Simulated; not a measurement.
# I6C2H2, ωPBEh: a self-consistent calculation at fixed positions

Program: an electronic-structure code (development build), plane waves with its own PAW datasets. The cell is strained, with displaced atoms. It was generated, and needn't be a real material.

## Input

Lengths are in Å, energies in eV and positions fractional. Keys for the starting density, mixing and convergence are left out.

```yaml
crystal:
  lattice:
    - [3.329116, 5.887599, -0.000758]
    - [-3.46139, 5.963967, 0.027945]
    - [-0.031645, 0.017305, 7.613652]
  atoms:
    - { symbol: I, position: [0.359413, 0.68061, 0.999898] }
    - { symbol: I, position: [0.30048, 0.046556, 0.513453] }
    - { symbol: I, position: [0.949663, 0.354289, 0.000101] }
    - { symbol: I, position: [0.624433, 0.328987, 0.504009] }
    - { symbol: I, position: [0.673774, 0.971286, 0.990058] }
    - { symbol: I, position: [0.036119, 0.654447, 0.500631] }
    - { symbol: C, position: [0.652271, 0.673453, 0.095358] }
    - { symbol: C, position: [0.332379, 0.33247, 0.59119] }
    - { symbol: H, position: [0.649179, 0.658702, 0.237415] }
    - { symbol: H, position: [0.33737, 0.320092, 0.732624] }
kpoints:
  mp_grid: { grid: [2, 2, 1], shift: [0, 0, 0] }
magnetization:
  spin_polarized: false
scf:
  occupations: { method: fermi_dirac, width: 0.0789 }
hamiltonian:
  pseudopotentials: { kind: paw }
  xc: wpbeh
basis:
  ecutwfc: 420
```

## Result

The hybrid ran on the mesh above. Its free energy and density were then corrected to a 3×3×3 mesh, by adding the change that a PBE run showed between the two meshes.

- Free energy: -45613.7136 eV per cell, -4561.3714 eV per atom (its zero depends on the PAW datasets)
- Valence electrons: 112
- k-points at the start of the run: 4
- Spin: not polarised

Electrons near each atom are the smooth valence density's integral over a sphere (radii in Å: I 1.40, C 1.06, H 0.66). The spheres may overlap, only waves up to 11 Å⁻¹ are summed, and the values aren't ionic charges.

| Atom | Electrons |
|---|---|
| I 1 | 15.14 |
| I 2 | 15.08 |
| I 3 | 15.05 |
| I 4 | 15.15 |
| I 5 | 15.02 |
| I 6 | 15.06 |
| C 7 | 3.85 |
| C 8 | 3.94 |
| H 9 | 0.87 |
| H 10 | 0.89 |

Long-wave Fourier components of the smooth valence density, as its integral over the cell times exp(-iG·r), in electrons:

| h k l | d, Å | Re | Im |
|---|---|---|---|
| 0 0 1 | 7.613 | -0.03 | 2.63 |
| 0 1 0 | 5.948 | -5.97 | -0.72 |
| 1 1 0 | 5.925 | -3.43 | -0.21 |
| 1 0 0 | 5.835 | -7.31 | -0.88 |
| 0 1 1 | 4.709 | 5.26 | 14.9 |
| 1 1 1 | 4.686 | -3.89 | -16.4 |
| 0 1 -1 | 4.666 | -4.04 | 11.3 |
| 1 1 -1 | 4.666 | 4.36 | -14.3 |
| 1 0 -1 | 4.642 | -5.62 | 17.0 |
| 1 0 1 | 4.620 | 2.66 | 15.5 |
| 0 0 2 | 3.807 | 71.9 | -6.87 |
| 1 2 0 | 3.448 | -27.5 | 0.96 |
| 1 -1 0 | 3.394 | -22.5 | -2.08 |
| 2 1 0 | 3.381 | -25.6 | -2.05 |

This state isn't known to be the ground state.
